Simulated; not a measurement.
# Cu2O4Cr2, r2SCAN: a self-consistent calculation at fixed positions

Program: an electronic-structure code (development build), plane waves with its own PAW datasets. The cell matches entry 8104065 of the Crystallography Open Database, at 0.991 times its volume per atom.

## Input

Lengths are in Å, energies in eV and positions fractional. Keys for the starting density, mixing and convergence are left out.

```yaml
crystal:
  lattice:
    - [2.96518999, 0.0, 0.0]
    - [-1.48259499, 2.56793031, 0.0]
    - [0.0, 0.0, 11.36622928]
  atoms:
    - { symbol: Cu, position: [0.3333, 0.6667, 0.25], spin: 1.0 }
    - { symbol: Cu, position: [0.6666, 0.3333, 0.75], spin: -1.0 }
    - { symbol: O, position: [0.3333, 0.6667, 0.0881] }
    - { symbol: O, position: [0.6666, 0.3333, 0.5881] }
    - { symbol: O, position: [0.3333, 0.6667, 0.4119] }
    - { symbol: O, position: [0.6667, 0.3334, 0.9119] }
    - { symbol: Cr, position: [0.0, 0.0, 0.0], spin: 3.0 }
    - { symbol: Cr, position: [0.0, 0.0, 0.5], spin: -3.0 }
kpoints:
  mp_grid: { grid: [7, 7, 2], shift: [0.0, 0.0, 0.0] }
magnetization:
  spin_polarized: true
scf:
  occupations: { method: fermi_dirac }
hamiltonian:
  pseudopotentials: { kind: paw }
  xc: r2scan
basis:
  ecutwfc: 500
```

## Result

- Free energy: -22305.8891 eV per cell, -2788.2361 eV per atom (its zero depends on the PAW datasets)
- Energy extrapolated to zero smearing: -22305.8891 eV per cell
- Valence electrons: 90
- k-points at the start of the run: 50
- Spin: collinear
- Total spin moment of the cell: about 0.0 μB

Electrons near each atom are the smooth valence density's integral over a sphere (radii in Å: Cu 1.40, O 0.95, Cr 1.40). The spheres may overlap, only waves up to 11 Å⁻¹ are summed, and the values aren't ionic charges. The spin moments are the program's own, from other spheres that don't overlap.

| Atom | Electrons | Spin moment, μB |
|---|---|---|
| Cu 1 | 18.99 | 0.00 |
| Cu 2 | 18.99 | 0.00 |
| O 3 | 5.81 | 0.01 |
| O 4 | 5.81 | -0.01 |
| O 5 | 5.81 | -0.01 |
| O 6 | 5.81 | 0.01 |
| Cr 7 | 14.12 | 2.44 |
| Cr 8 | 14.12 | -2.44 |

Long-wave Fourier components of the smooth valence density, as its integral over the cell times exp(-iG·r), in electrons:

| h k l | d, Å | Re | Im |
|---|---|---|---|
| 0 0 2 | 5.683 | -0.57 | 0.00 |
| 0 0 4 | 2.842 | 36.1 | 0.00 |
| 0 1 0 | 2.568 | -4.77 | 0.00 |
| 1 0 0 | 2.568 | -4.78 | -0.01 |
| 1 -1 0 | 2.568 | -4.78 | -0.01 |
| 0 1 1 | 2.505 | 30.1 | 0.00 |
| 0 1 -1 | 2.505 | -30.1 | 0.00 |
| 1 0 1 | 2.505 | -30.1 | -0.01 |
| 1 0 -1 | 2.505 | 30.1 | 0.01 |
| 1 -1 1 | 2.505 | 30.1 | 0.01 |
| 1 -1 -1 | 2.505 | -30.1 | -0.01 |
| 0 1 2 | 2.340 | 24.9 | 0.00 |
| 0 1 -2 | 2.340 | 24.9 | 0.00 |
| 1 0 2 | 2.340 | 24.9 | 0.01 |

This state isn't known to be the ground state.
